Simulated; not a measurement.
# La2Si4Co4, PBE: a self-consistent calculation at fixed positions

Program: an electronic-structure code (development build), plane waves with its own PAW datasets. The cell is strained, with displaced atoms. It was generated, and needn't be a real material.

## Input

Lengths are in Å, energies in eV and positions fractional. Keys for the starting density, mixing and convergence are left out.

```yaml
crystal:
  lattice:
    - [-0.227197, 7.938825, 0.040277]
    - [4.04915, -0.113598, 0.010852]
    - [1.954164, 1.902646, -4.968922]
  atoms:
    - { symbol: La, position: [0.971048, 0.987194, 0.000486] }
    - { symbol: La, position: [0.507745, 0.005871, 0.99083] }
    - { symbol: Si, position: [0.179306, 0.37028, 0.278617] }
    - { symbol: Si, position: [0.686315, 0.382266, 0.257543] }
    - { symbol: Si, position: [0.32943, 0.61465, 0.755612] }
    - { symbol: Si, position: [0.813248, 0.6417, 0.800424] }
    - { symbol: Co, position: [0.408318, 0.217439, 0.503381] }
    - { symbol: Co, position: [0.886103, 0.285971, 0.533893] }
    - { symbol: Co, position: [0.11896, 0.758879, 0.482304] }
    - { symbol: Co, position: [0.605266, 0.763321, 0.507981] }
kpoints:
  mp_grid: { grid: [3, 5, 4], shift: [0.0, 0.0, 0.5] }
magnetization:
  spin_polarized: false
scf:
  occupations: { method: fermi_dirac }
  lower_state_search: "off"
hamiltonian:
  pseudopotentials: { kind: paw }
  xc: pbe
basis:
  ecutwfc: 420
```

## Result

- Free energy: -35552.4793 eV per cell, -3555.2479 eV per atom (its zero depends on the PAW datasets)
- Energy extrapolated to zero smearing: -35552.3263 eV per cell
- Valence electrons: 106
- k-points at the start of the run: 30
- Spin: not polarised

Electrons near each atom are the smooth valence density's integral over a sphere (radii in Å: La 1.40, Si 1.40, Co 1.39). The spheres may overlap, only waves up to 11 Å⁻¹ are summed, and the values aren't ionic charges.

| Atom | Electrons |
|---|---|
| La 1 | 8.43 |
| La 2 | 8.37 |
| Si 3 | 3.70 |
| Si 4 | 4.00 |
| Si 5 | 3.77 |
| Si 6 | 3.84 |
| Co 7 | 17.02 |
| Co 8 | 16.92 |
| Co 9 | 16.89 |
| Co 10 | 17.03 |

Long-wave Fourier components of the smooth valence density, as its integral over the cell times exp(-iG·r), in electrons:

| h k l | d, Å | Re | Im |
|---|---|---|---|
| 1 0 0 | 7.394 | -2.56 | 3.06 |
| 1 0 1 | 5.067 | -1.02 | 1.69 |
| 0 0 1 | 4.984 | -45.0 | 2.92 |
| 0 1 0 | 3.755 | 7.82 | 0.92 |
| 0 1 1 | 3.740 | 8.34 | 0.05 |
| 2 0 0 | 3.697 | 18.2 | 0.70 |
| 2 0 1 | 3.671 | -10.9 | 4.36 |
| 1 -1 0 | 3.627 | -6.94 | -3.09 |
| 1 0 -1 | 3.577 | 5.39 | 1.69 |
| 1 1 1 | 3.463 | 5.96 | 3.59 |
| 1 -1 -1 | 3.224 | 10.2 | 4.57 |
| 1 1 0 | 3.125 | -2.69 | -1.37 |
| 2 -1 0 | 2.915 | -35.2 | 1.32 |
| 2 1 1 | 2.754 | -36.1 | 6.97 |

This state isn't known to be the ground state.
